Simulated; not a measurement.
# Si2V6, r2SCAN0: a self-consistent calculation at fixed positions

Program: an electronic-structure code (development build), plane waves with its own PAW datasets. The cell matches entry 1011299 of the Crystallography Open Database, at 1.012 times its volume per atom.

## Input

Lengths are in Å, energies in eV and positions fractional. Keys for the starting density, mixing and convergence are left out.

```yaml
crystal:
  lattice:
    - [4.730899, 0.0, 0.0]
    - [0.0, 4.730899, 0.0]
    - [0.0, 0.0, 4.730899]
  atoms:
    - { symbol: Si, position: [0.0, 0.0, 0.0] }
    - { symbol: Si, position: [0.5, 0.5, 0.5] }
    - { symbol: V, position: [0.25, 0.0, 0.5] }
    - { symbol: V, position: [0.5, 0.75, 0.0] }
    - { symbol: V, position: [0.75, 0.0, 0.5] }
    - { symbol: V, position: [0.5, 0.25, 0.0] }
    - { symbol: V, position: [0.0, 0.5, 0.75] }
    - { symbol: V, position: [0.0, 0.5, 0.25] }
kpoints:
  mp_grid: { grid: [2, 2, 2], shift: [0, 0, 0] }
magnetization:
  spin_polarized: false
scf:
  occupations: { method: methfessel_paxton, width: 0.1259 }
hamiltonian:
  pseudopotentials: { kind: paw }
  xc: r2scan0
basis:
  ecutwfc: 500
```

## Result

The hybrid ran on the mesh above. Its free energy and density were then corrected to a 4×4×4 mesh, by adding the change that an r2SCAN run showed between the two meshes.

- Free energy: -18770.3604 eV per cell, -2346.2950 eV per atom (its zero depends on the PAW datasets)
- Valence electrons: 86
- k-points at the start of the run: 4
- Spin: not polarised

Electrons near each atom are the smooth valence density's integral over a sphere (radii in Å: Si 1.40, V 1.40). The spheres may overlap, only waves up to 11 Å⁻¹ are summed, and the values aren't ionic charges.

| Atom | Electrons |
|---|---|
| Si 1 | 3.78 |
| Si 2 | 3.78 |
| V 3 | 12.53 |
| V 4 | 12.53 |
| V 5 | 12.53 |
| V 6 | 12.53 |
| V 7 | 12.53 |
| V 8 | 12.53 |

Long-wave Fourier components of the smooth valence density, as its integral over the cell times exp(-iG·r), in electrons:

| h k l | d, Å | Re | Im |
|---|---|---|---|
| 0 1 1 | 3.345 | -15.1 | 0.00 |
| 0 1 -1 | 3.345 | -15.1 | 0.00 |
| 1 0 1 | 3.345 | -15.1 | 0.00 |
| 1 0 -1 | 3.345 | -15.1 | 0.00 |
| 1 1 0 | 3.345 | -15.1 | 0.00 |
| 1 -1 0 | 3.345 | -15.1 | 0.00 |
| 0 0 2 | 2.365 | 14.4 | 0.00 |
| 0 2 0 | 2.365 | 14.4 | 0.00 |
| 2 0 0 | 2.365 | 14.4 | 0.00 |
| 0 1 2 | 2.116 | 23.8 | 0.00 |
| 0 1 -2 | 2.116 | 23.8 | 0.00 |
| 0 2 1 | 2.116 | -23.8 | 0.00 |
| 0 2 -1 | 2.116 | -23.8 | 0.00 |
| 1 0 2 | 2.116 | -23.8 | 0.00 |

This state isn't known to be the ground state.
